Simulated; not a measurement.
# Sr2F4, HSE06: a self-consistent calculation at fixed positions

Program: an electronic-structure code (development build), plane waves with its own PAW datasets. The cell is strained, with displaced atoms. It was generated, and needn't be a real material.

## Input

Lengths are in Å, energies in eV and positions fractional. Keys for the starting density, mixing and convergence are left out.

```yaml
crystal:
  lattice:
    - [-2.87875, 5.793668, 2.889721]
    - [2.912189, 0.004832, 2.913497]
    - [2.915173, 2.914122, 0.001847]
  atoms:
    - { symbol: Sr, position: [0.034586, 0.983866, 0.981466] }
    - { symbol: Sr, position: [0.506693, 0.519426, 0.017151] }
    - { symbol: F, position: [0.132893, 0.332133, 0.239313] }
    - { symbol: F, position: [0.594105, 0.859916, 0.20007] }
    - { symbol: F, position: [0.367238, 0.182923, 0.675365] }
    - { symbol: F, position: [0.850156, 0.653755, 0.632676] }
kpoints:
  mp_grid: { grid: [2, 3, 4], shift: [0, 0, 0] }
magnetization:
  spin_polarized: false
scf:
  occupations: { method: gaussian, width: 0.0315 }
hamiltonian:
  pseudopotentials: { kind: paw }
  xc: hse06
basis:
  ecutwfc: 420
```

## Result

The hybrid ran on the mesh above. Its free energy and density were then corrected to a 3×5×5 mesh, by adding the change that a PBE run showed between the two meshes.

- Free energy: -10337.6738 eV per cell, -1722.9456 eV per atom (its zero depends on the PAW datasets)
- Valence electrons: 48
- k-points at the start of the run: 14
- Spin: not polarised

Electrons near each atom are the smooth valence density's integral over a sphere (radii in Å: Sr 1.40, F 0.96). The spheres may overlap, only waves up to 11 Å⁻¹ are summed, and the values aren't ionic charges.

| Atom | Electrons |
|---|---|
| Sr 1 | 8.12 |
| Sr 2 | 8.26 |
| F 3 | 6.77 |
| F 4 | 6.80 |
| F 5 | 6.80 |
| F 6 | 6.77 |

Long-wave Fourier components of the smooth valence density, as the integral over the cell of the density times exp(-iG·r), in electrons:

| h k l | d, Å | Re | Im |
|---|---|---|---|
| 1 0 0 | 6.676 | -1.90 | -2.17 |
| 0 1 1 | 3.514 | 2.61 | 1.65 |
| 1 0 1 | 3.511 | -2.74 | -0.54 |
| 0 1 0 | 3.511 | -0.09 | 0.08 |
| 1 1 1 | 3.364 | 10.2 | -1.12 |
| 0 0 1 | 3.361 | 6.14 | -1.78 |
| 1 -1 0 | 3.356 | 16.0 | -0.72 |
| 2 0 0 | 3.338 | 9.35 | -2.46 |
| 1 1 0 | 2.907 | -12.5 | -2.19 |
| 1 -1 -1 | 2.905 | -12.5 | 4.63 |
| 2 0 1 | 2.904 | -8.33 | -13.4 |
| 2 1 1 | 2.667 | 3.71 | 2.87 |
| 1 0 -1 | 2.665 | -1.07 | -1.82 |
| 2 -1 0 | 2.660 | 1.77 | -4.57 |

This state isn't known to be the ground state.
